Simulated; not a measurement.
# Cd2Cl2N2H2In, PBE: a self-consistent calculation at fixed positions

Program: an electronic-structure code (development build), plane waves with its own PAW datasets. The cell is a crystal's, with a point defect. It was generated, and needn't be a real material.

## Input

Lengths are in Å, energies in eV and positions fractional. Keys for the starting density, mixing and convergence are left out.

```yaml
crystal:
  lattice:
    - [2.016881, 3.437656, 0.028985]
    - [-1.908441, 3.375047, -0.037339]
    - [0.186106, -0.013533, 11.063717]
  atoms:
    - { symbol: Cd, position: [0.319581, 0.308291, 0.997292] }
    - { symbol: Cd, position: [0.659314, 0.691464, 0.493978] }
    - { symbol: Cl, position: [0.305045, 0.375826, 0.334193] }
    - { symbol: Cl, position: [0.714612, 0.63983, 0.849143] }
    - { symbol: "N", position: [0.998786, 0.984543, 0.09936] }
    - { symbol: "N", position: [0.992792, 0.001448, 0.599898] }
    - { symbol: H, position: [0.018076, 0.010365, 0.995744] }
    - { symbol: H, position: [0.986428, 0.01541, 0.486072] }
    - { symbol: In, position: [0.498844, 0.624579, 0.21218] }
kpoints:
  mp_grid: { grid: [5, 5, 2], shift: [0.5, 0.0, 0.0] }
magnetization:
  spin_polarized: false
scf:
  occupations: { method: fermi_dirac }
  lower_state_search: "off"
hamiltonian:
  pseudopotentials: { kind: paw }
  xc: pbe
basis:
  ecutwfc: 420
```

## Result

- Free energy: -25060.8472 eV per cell, -2784.5386 eV per atom (its zero depends on the PAW datasets)
- Energy extrapolated to zero smearing: -25060.7932 eV per cell
- Valence electrons: 79
- k-points at the start of the run: 26
- Spin: not polarised

Electrons near each atom are the smooth valence density's integral over a sphere (radii in Å: Cd 1.40, Cl 1.28, N 1.02, H 0.66, In 1.40). The spheres may overlap, only waves up to 11 Å⁻¹ are summed, and the values aren't ionic charges.

| Atom | Electrons |
|---|---|
| Cd 1 | 18.63 |
| Cd 2 | 18.60 |
| Cl 3 | 6.54 |
| Cl 4 | 6.14 |
| N 5 | 4.81 |
| N 6 | 4.47 |
| H 7 | 0.77 |
| H 8 | 0.71 |
| In 9 | 11.89 |

Long-wave Fourier components of the smooth valence density, as its integral over the cell times exp(-iG·r), in electrons:

| h k l | d, Å | Re | Im |
|---|---|---|---|
| 0 0 1 | 11.059 | 3.42 | -12.6 |
| 0 0 2 | 5.529 | 25.1 | -1.20 |
| 0 0 3 | 3.686 | -5.52 | 6.71 |
| 1 0 0 | 3.447 | -16.0 | -0.56 |
| 1 1 0 | 3.405 | -8.29 | -6.23 |
| 0 1 0 | 3.353 | -13.0 | 6.35 |
| 1 0 1 | 3.317 | -5.81 | -12.5 |
| 1 0 -1 | 3.265 | 5.57 | -29.2 |
| 1 1 -1 | 3.257 | -0.30 | 22.7 |
| 1 1 1 | 3.251 | -1.17 | 10.8 |
| 0 1 -1 | 3.236 | -3.09 | -27.4 |
| 0 1 1 | 3.182 | 0.40 | -15.4 |
| 1 0 2 | 2.962 | -2.85 | -5.56 |
| 0 1 -2 | 2.906 | -1.43 | 4.14 |

This state isn't known to be the ground state.
